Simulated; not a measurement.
# NdSe, ωPBEh: a self-consistent calculation at fixed positions

Program: an electronic-structure code (development build), plane waves with its own PAW datasets. The cell matches entry 9008691 of the Crystallography Open Database, at 0.990 times its volume per atom.

## Input

Lengths are in Å, energies in eV and positions fractional. Keys for the starting density, mixing and convergence are left out.

```yaml
crystal:
  lattice:
    - [0.0, 2.88473817, 2.88473817]
    - [2.88473817, 0.0, 2.88473817]
    - [2.88473817, 2.88473817, 0.0]
  atoms:
    - { symbol: Nd, position: [0.0, 0.0, 0.0], spin: 3.0 }
    - { symbol: Se, position: [0.5, 0.5, 0.5], spin: 0.0 }
kpoints:
  mp_grid: { grid: [5, 5, 5], shift: [0, 0, 0] }
magnetization:
  spin_polarized: true
scf:
  occupations: { method: fermi_dirac, width: 0.0301 }
hamiltonian:
  pseudopotentials: { kind: paw }
  xc: wpbeh
basis:
  ecutwfc: 420
```

## Result

- Free energy: -12802.6946 eV per cell, -6401.3473 eV per atom (its zero depends on the PAW datasets)
- Energy extrapolated to zero smearing: -12802.6930 eV per cell
- Valence electrons: 30
- k-points at the start of the run: 10
- Spin: collinear
- Total spin moment of the cell: about 3.2 μB

Electrons near each atom are the smooth valence density's integral over a sphere (radii in Å: Nd 1.40, Se 1.40). The spheres may overlap, only waves up to 11 Å⁻¹ are summed, and the values aren't ionic charges. The spin moments are the program's own, from other spheres that don't overlap.

| Atom | Electrons | Spin moment, μB |
|---|---|---|
| Nd 1 | 11.52 | 3.08 |
| Se 2 | 15.31 | -0.02 |

Long-wave Fourier components of the smooth valence density, as its integral over the cell times exp(-iG·r), in electrons:

| h k l | d, Å | Re | Im |
|---|---|---|---|
| 0 0 1 | 3.331 | -4.30 | 0.00 |
| 0 1 0 | 3.331 | -4.30 | 0.00 |
| 1 0 0 | 3.331 | -4.30 | 0.00 |
| 1 1 1 | 3.331 | -4.30 | 0.00 |
| 0 1 1 | 2.885 | 16.8 | 0.00 |
| 1 0 1 | 2.885 | 16.8 | 0.00 |
| 1 1 0 | 2.885 | 16.8 | 0.00 |
| 1 2 1 | 2.040 | 11.2 | 0.00 |
| 2 1 1 | 2.040 | 11.2 | 0.00 |
| 0 1 -1 | 2.040 | 11.2 | 0.00 |
| 1 0 -1 | 2.040 | 11.2 | 0.00 |
| 1 1 2 | 2.040 | 11.2 | 0.00 |
| 1 -1 0 | 2.040 | 11.2 | 0.00 |
| 0 1 2 | 1.740 | -4.59 | 0.00 |

This state isn't known to be the ground state. A hybrid can settle in a wrong state on a partly filled d or f shell, so these values are doubtful.
